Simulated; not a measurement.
# Ag5Sr, r2SCAN: a self-consistent calculation at fixed positions

Program: an electronic-structure code (development build), plane waves with its own PAW datasets. The cell is a known structure type with other elements put in, at an estimated volume. It was generated, and needn't be a real material.

## Input

Lengths are in Å, energies in eV and positions fractional. Keys for the starting density, mixing and convergence are left out.

```yaml
crystal:
  lattice:
    - [5.801274, 0.0, 0.0]
    - [-2.900637, 5.024051, 0.0]
    - [0.0, 0.0, 4.474733]
  atoms:
    - { symbol: Ag, position: [0.3333, 0.6667, 0.0] }
    - { symbol: Ag, position: [0.6666, 0.3333, 0.0] }
    - { symbol: Sr, position: [0.0, 0.0, 0.0] }
    - { symbol: Ag, position: [0.5, 0.0, 0.5] }
    - { symbol: Ag, position: [0.5, 0.5, 0.5] }
    - { symbol: Ag, position: [0.0, 0.5, 0.5] }
kpoints:
  mp_grid: { grid: [4, 4, 4], shift: [0.0, 0.0, 0.5] }
magnetization:
  spin_polarized: false
scf:
  occupations: { method: fermi_dirac }
  lower_state_search: "off"
hamiltonian:
  pseudopotentials: { kind: paw }
  xc: r2scan
basis:
  ecutwfc: 500
```

## Result

- Free energy: -41575.8190 eV per cell, -6929.3032 eV per atom (its zero depends on the PAW datasets)
- Energy extrapolated to zero smearing: -41575.7752 eV per cell
- Valence electrons: 105
- k-points at the start of the run: 14
- Spin: not polarised

Electrons near each atom are the smooth valence density's integral over a sphere (radii in Å: Ag 1.40, Sr 1.40). The spheres may overlap, only waves up to 11 Å⁻¹ are summed, and the values aren't ionic charges.

| Atom | Electrons |
|---|---|
| Ag 1 | 18.14 |
| Ag 2 | 18.14 |
| Sr 3 | 7.96 |
| Ag 4 | 18.12 |
| Ag 5 | 18.12 |
| Ag 6 | 18.12 |

Long-wave Fourier components of the smooth valence density, as its integral over the cell times exp(-iG·r), in electrons:

| h k l | d, Å | Re | Im |
|---|---|---|---|
| 0 1 0 | 5.024 | -25.5 | 0.00 |
| 1 0 0 | 5.024 | -25.5 | -0.01 |
| 1 -1 0 | 5.024 | -25.5 | -0.01 |
| 0 0 1 | 4.475 | -9.02 | 0.00 |
| 0 1 1 | 3.341 | 5.18 | 0.00 |
| 0 1 -1 | 3.341 | 5.18 | 0.00 |
| 1 0 1 | 3.341 | 5.17 | 0.00 |
| 1 0 -1 | 3.341 | 5.17 | 0.00 |
| 1 -1 1 | 3.341 | 5.17 | 0.00 |
| 1 -1 -1 | 3.341 | 5.17 | 0.00 |
| 1 1 0 | 2.901 | 16.7 | 0.01 |
| 1 -2 0 | 2.901 | 16.7 | 0.01 |
| 2 -1 0 | 2.901 | 16.7 | 0.02 |
| 0 2 0 | 2.512 | 25.4 | 0.00 |

This state isn't known to be the ground state.
